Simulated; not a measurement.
# CoF6Pt, r2SCAN +U: a self-consistent calculation at fixed positions

Program: an electronic-structure code (development build), plane waves with its own PAW datasets. The cell is a known structure type with other elements put in, then strained and with its atoms displaced. It was generated, and needn't be a real material.

## Input

Lengths are in Å, energies in eV and positions fractional. Keys for the starting density, mixing and convergence are left out.

```yaml
crystal:
  lattice:
    - [4.849248, 0.005719, -0.045421]
    - [-2.419671, 4.274688, 0.021483]
    - [-2.464985, 1.421678, 4.602164]
  atoms:
    - { symbol: Co, position: [0.502485, 0.518454, 0.494406] }
    - { symbol: F, position: [0.252174, 0.127178, 0.754353] }
    - { symbol: F, position: [0.885104, 0.367815, 0.758632] }
    - { symbol: F, position: [0.632006, 0.760599, 0.758427] }
    - { symbol: F, position: [0.76199, 0.888255, 0.246979] }
    - { symbol: F, position: [0.119659, 0.631609, 0.247283] }
    - { symbol: F, position: [0.36934, 0.238225, 0.246808] }
    - { symbol: Pt, position: [0.007911, 0.003885, 0.017277] }
kpoints:
  mp_grid: { grid: [5, 5, 4], shift: [0.5, 0.0, 0.5] }
magnetization:
  spin_polarized: true
scf:
  occupations: { method: fermi_dirac }
hamiltonian:
  pseudopotentials: { kind: paw }
  xc: r2scan
  hubbard:
    projectors: all-electron-ortho-atomic
    sites: [{ species: Co, l: d, u_eff: 6.41 }]
basis:
  ecutwfc: 500
```

## Result

- Free energy: -22522.4835 eV per cell, -2815.3104 eV per atom (its zero depends on the PAW datasets)
- Energy extrapolated to zero smearing: -22522.4835 eV per cell
- Valence electrons: 77
- k-points at the start of the run: 50
- Spin: collinear
- Total spin moment of the cell: about 3.0 μB

Electrons near each atom are the smooth valence density's integral over a sphere (radii in Å: Co 1.39, F 0.96, Pt 1.40). The spheres may overlap, only waves up to 11 Å⁻¹ are summed, and the values aren't ionic charges. The spin moments are the program's own, from other spheres that don't overlap.

| Atom | Electrons | Spin moment, μB |
|---|---|---|
| Co 1 | 16.79 | 2.60 |
| F 2 | 6.77 | 0.02 |
| F 3 | 6.82 | 0.01 |
| F 4 | 6.80 | 0.02 |
| F 5 | 6.85 | 0.02 |
| F 6 | 6.85 | 0.02 |
| F 7 | 6.86 | 0.02 |
| Pt 8 | 18.24 | 0.02 |

Eigenvalues of the Hubbard occupation matrices (spin up; spin down):

- Co 1 3d: 0.99 0.99 1.00 1.00 1.00; 0.03 0.06 0.07 0.99 0.99

Long-wave Fourier components of the smooth valence density, as the integral over the cell of the density times exp(-iG·r), in electrons:

| h k l | d, Å | Re | Im |
|---|---|---|---|
| 0 0 1 | 4.579 | 0.59 | -1.93 |
| 0 1 0 | 4.085 | 0.80 | 0.84 |
| 1 -1 -1 | 4.047 | 0.54 | 0.15 |
| 1 0 0 | 4.018 | 0.23 | -0.55 |
| 0 1 1 | 3.630 | 30.3 | -3.11 |
| 1 0 -1 | 3.624 | 30.3 | 0.66 |
| 1 -1 0 | 3.567 | 29.8 | 1.19 |
| 1 -1 -2 | 2.683 | 17.3 | 2.13 |
| 0 1 -1 | 2.679 | 16.7 | -0.61 |
| 1 0 1 | 2.643 | 16.7 | -1.37 |
| 1 1 0 | 2.461 | 5.76 | -1.50 |
| 1 -2 -1 | 2.456 | 6.10 | 2.91 |
| 2 -1 -1 | 2.424 | 6.19 | 1.16 |
| 1 0 -2 | 2.320 | -3.13 | 2.36 |

This state isn't known to be the ground state.
